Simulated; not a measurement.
# ZrSe4Br2Cs2, a composed functional: a self-consistent calculation at fixed positions

Program: an electronic-structure code (development build), plane waves with its own PAW datasets. The cell is a known structure type with other elements put in, at an estimated volume. It was generated, and needn't be a real material.

## Input

Lengths are in Å, energies in eV and positions fractional. Keys for the starting density, mixing and convergence are left out.

```yaml
crystal:
  lattice:
    - [6.518256, 0.0, 0.0]
    - [3.259128, -7.593949, 0.0]
    - [0.0, 0.0, -6.528272]
  atoms:
    - { symbol: Zr, position: [0.0, 0.0, 0.0] }
    - { symbol: Se, position: [0.13618, 0.21242, 0.24098] }
    - { symbol: Se, position: [0.86382, 0.78758, 0.24098] }
    - { symbol: Se, position: [0.3486, 0.78758, 0.75902] }
    - { symbol: Se, position: [0.6514, 0.21242, 0.75902] }
    - { symbol: Br, position: [0.0, 0.0, 0.5] }
    - { symbol: Br, position: [0.5, 0.0, 0.0] }
    - { symbol: Cs, position: [0.5, 0.5, 0.2603] }
    - { symbol: Cs, position: [0.0, 0.5, 0.7397] }
kpoints:
  mp_grid: { grid: [3, 3, 3], shift: [0.0, 0.5, 0.5] }
magnetization:
  spin_polarized: false
scf:
  occupations: { method: fermi_dirac }
  lower_state_search: "off"
hamiltonian:
  pseudopotentials: { kind: paw }
  xc: { exchange: { rpw86: 0.85, b88: 0.15 }, correlation: pbe }
total_charge: 1
basis:
  ecutwfc: 420
```

## Result

- Free energy: -43296.0013 eV per cell, -4810.6668 eV per atom (its zero depends on the PAW datasets)
- Energy extrapolated to zero smearing: -43295.8318 eV per cell
- Valence electrons: 107
- k-points at the start of the run: 8
- Spin: not polarised

Electrons near each atom are the smooth valence density's integral over a sphere (radii in Å: Zr 1.40, Se 1.40, Br 1.40, Cs 1.40). The spheres may overlap, only waves up to 11 Å⁻¹ are summed, and the values aren't ionic charges.

| Atom | Electrons |
|---|---|
| Zr 1 | 9.76 |
| Se 2 | 14.81 |
| Se 3 | 14.81 |
| Se 4 | 14.81 |
| Se 5 | 14.81 |
| Br 6 | 5.92 |
| Br 7 | 5.92 |
| Cs 8 | 6.64 |
| Cs 9 | 6.64 |

Long-wave Fourier components of the smooth valence density, as its integral over the cell times exp(-iG·r), in electrons:

| h k l | d, Å | Re | Im |
|---|---|---|---|
| 0 1 0 | 7.594 | 21.8 | 0.00 |
| 0 0 1 | 6.528 | 12.3 | 0.00 |
| 1 0 0 | 5.990 | 11.7 | 0.00 |
| 1 1 0 | 5.990 | 11.7 | 0.00 |
| 0 1 1 | 4.950 | 10.1 | 0.00 |
| 0 1 -1 | 4.950 | 10.1 | 0.00 |
| 1 0 1 | 4.414 | -0.75 | -22.3 |
| 1 0 -1 | 4.414 | -0.75 | 22.3 |
| 1 1 1 | 4.414 | -0.75 | 22.3 |
| 1 1 -1 | 4.414 | -0.75 | -22.3 |
| 1 2 0 | 3.998 | 6.41 | 0.00 |
| 1 -1 0 | 3.998 | 6.41 | 0.00 |
| 0 2 0 | 3.797 | -20.1 | 0.00 |
| 1 2 1 | 3.410 | -0.31 | 50.0 |

This state isn't known to be the ground state.
